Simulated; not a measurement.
# Nd2H6O6, r2SCAN: a self-consistent calculation at fixed positions

Program: an electronic-structure code (development build), plane waves with its own PAW datasets. The cell is a known structure type with other elements put in, at an estimated volume. It was generated, and needn't be a real material.

## Input

Lengths are in Å, energies in eV and positions fractional. Keys for the starting density, mixing and convergence are left out.

```yaml
crystal:
  lattice:
    - [6.29454772, 0.0, 0.0]
    - [-3.14727386, 5.45124235, 0.0]
    - [0.0, 0.0, 3.58186432]
  atoms:
    - { symbol: Nd, position: [0.33333, 0.66667, 0.25] }
    - { symbol: Nd, position: [0.66666, 0.33333, 0.75] }
    - { symbol: H, position: [0.29, 0.15, 0.25] }
    - { symbol: H, position: [0.14, 0.29, 0.75] }
    - { symbol: H, position: [0.85, 0.14, 0.25] }
    - { symbol: H, position: [0.71, 0.85, 0.75] }
    - { symbol: H, position: [0.86, 0.71, 0.25] }
    - { symbol: H, position: [0.15, 0.86, 0.75] }
    - { symbol: O, position: [0.3947, 0.3109, 0.25] }
    - { symbol: O, position: [0.0838, 0.3947, 0.75] }
    - { symbol: O, position: [0.6891, 0.0838, 0.25] }
    - { symbol: O, position: [0.6053, 0.6891, 0.75] }
    - { symbol: O, position: [0.9162, 0.6053, 0.25] }
    - { symbol: O, position: [0.3109, 0.9162, 0.75] }
kpoints:
  mp_grid: { grid: [4, 4, 5], shift: [0.0, 0.0, 0.0] }
magnetization:
  spin_polarized: false
scf:
  occupations: { method: fermi_dirac }
  lower_state_search: standard
hamiltonian:
  pseudopotentials: { kind: paw }
  xc: r2scan
basis:
  ecutwfc: 500
```

## Result

- Free energy: -18203.3547 eV per cell, -1300.2396 eV per atom (its zero depends on the PAW datasets)
- Energy extrapolated to zero smearing: -18202.9696 eV per cell
- Valence electrons: 70
- k-points at the start of the run: 42 (the crystal's symmetry wasn't imposed)
- Spin: not polarised

Electrons near each atom are the smooth valence density's integral over a sphere (radii in Å: Nd 1.40, H 0.66, O 0.95). The spheres may overlap, only waves up to 11 Å⁻¹ are summed, and the values aren't ionic charges.

| Atom | Electrons |
|---|---|
| Nd 1 | 11.54 |
| Nd 2 | 11.54 |
| H 3 | 1.29 |
| H 4 | 1.29 |
| H 5 | 1.29 |
| H 6 | 1.29 |
| H 7 | 1.29 |
| H 8 | 1.29 |
| O 9 | 5.99 |
| O 10 | 5.99 |
| O 11 | 5.99 |
| O 12 | 5.99 |
| O 13 | 5.99 |
| O 14 | 5.99 |

Long-wave Fourier components of the smooth valence density, as its integral over the cell times exp(-iG·r), in electrons:

| h k l | d, Å | Re | Im |
|---|---|---|---|
| 0 1 0 | 5.451 | -12.6 | 0.00 |
| 1 0 0 | 5.451 | -12.6 | 0.00 |
| 1 -1 0 | 5.451 | -12.6 | 0.00 |
| 1 1 0 | 3.147 | 2.35 | 0.00 |
| 1 -2 0 | 3.147 | 2.35 | 0.00 |
| 2 -1 0 | 3.147 | 2.36 | 0.00 |
| 0 1 1 | 2.994 | 3.21 | 0.01 |
| 0 1 -1 | 2.994 | -3.21 | 0.01 |
| 1 0 1 | 2.994 | -3.21 | 0.00 |
| 1 0 -1 | 2.994 | 3.21 | 0.00 |
| 1 -1 1 | 2.994 | 3.21 | 0.01 |
| 1 -1 -1 | 2.994 | -3.21 | 0.00 |
| 0 2 0 | 2.726 | -7.12 | 0.00 |
| 2 0 0 | 2.726 | -7.13 | 0.00 |

This state isn't known to be the ground state.
